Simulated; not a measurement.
# Li2Si2F4, HSE06: a self-consistent calculation at fixed positions

Program: an electronic-structure code (development build), plane waves with its own PAW datasets. The cell is a known structure type with other elements put in, at an estimated volume. It was generated, and needn't be a real material.

## Input

Lengths are in Å, energies in eV and positions fractional. Keys for the starting density, mixing and convergence are left out.

```yaml
crystal:
  lattice:
    - [0.0, 4.840171, 0.0]
    - [4.840171, 0.0, 0.0]
    - [2.420085, 2.420085, -3.755311]
  atoms:
    - { symbol: Li, position: [0.5, 0.5, 0.0] }
    - { symbol: Li, position: [0.25, 0.75, 0.5] }
    - { symbol: Si, position: [0.0, 0.0, 0.0] }
    - { symbol: Si, position: [0.75, 0.25, 0.5] }
    - { symbol: F, position: [0.375, 0.2824, 0.75] }
    - { symbol: F, position: [0.7176, 0.125, 0.25] }
    - { symbol: F, position: [0.875, 0.9676, 0.75] }
    - { symbol: F, position: [0.0324, 0.625, 0.25] }
kpoints:
  mp_grid: { grid: [3, 3, 3], shift: [0, 0, 0] }
magnetization:
  spin_polarized: false
scf:
  occupations: { method: fermi_dirac }
hamiltonian:
  pseudopotentials: { kind: paw }
  xc: hse06
basis:
  ecutwfc: 420
```

## Result

The hybrid ran on the mesh above. Its free energy and density were then corrected to a 5×5×5 mesh, by adding the change that a PBE run showed between the two meshes.

- Free energy: -4903.1859 eV per cell, -612.8982 eV per atom (its zero depends on the PAW datasets)
- Valence electrons: 42
- k-points at the start of the run: 6
- Spin: not polarised

Electrons near each atom are the smooth valence density's integral over a sphere (radii in Å: Li 1.40, Si 1.40, F 0.96). The spheres may overlap, only waves up to 11 Å⁻¹ are summed, and the values aren't ionic charges.

| Atom | Electrons |
|---|---|
| Li 1 | 2.73 |
| Li 2 | 2.73 |
| Si 3 | 5.99 |
| Si 4 | 5.99 |
| F 5 | 6.92 |
| F 6 | 6.92 |
| F 7 | 6.92 |
| F 8 | 6.92 |

Long-wave Fourier components of the smooth valence density, as its integral over the cell times exp(-iG·r), in electrons:

| h k l | d, Å | Re | Im |
|---|---|---|---|
| 0 1 0 | 4.069 | 4.34 | -4.34 |
| 1 0 0 | 4.069 | 4.34 | 4.34 |
| 0 1 1 | 4.069 | 4.34 | 4.34 |
| 1 0 1 | 4.069 | 4.34 | -4.34 |
| 1 1 0 | 2.530 | 4.32 | 16.0 |
| 1 -1 1 | 2.530 | 4.32 | 16.0 |
| 1 -1 -1 | 2.530 | 4.32 | -16.0 |
| 1 1 2 | 2.530 | 4.32 | -16.0 |
| 0 2 1 | 2.420 | -9.31 | 0.00 |
| 2 0 1 | 2.420 | -9.31 | 0.00 |
| 0 1 2 | 2.224 | -4.80 | 4.80 |
| 0 1 -1 | 2.224 | -4.80 | -4.80 |
| 1 0 2 | 2.224 | -4.80 | -4.80 |
| 1 0 -1 | 2.224 | -4.80 | 4.80 |

This state isn't known to be the ground state.
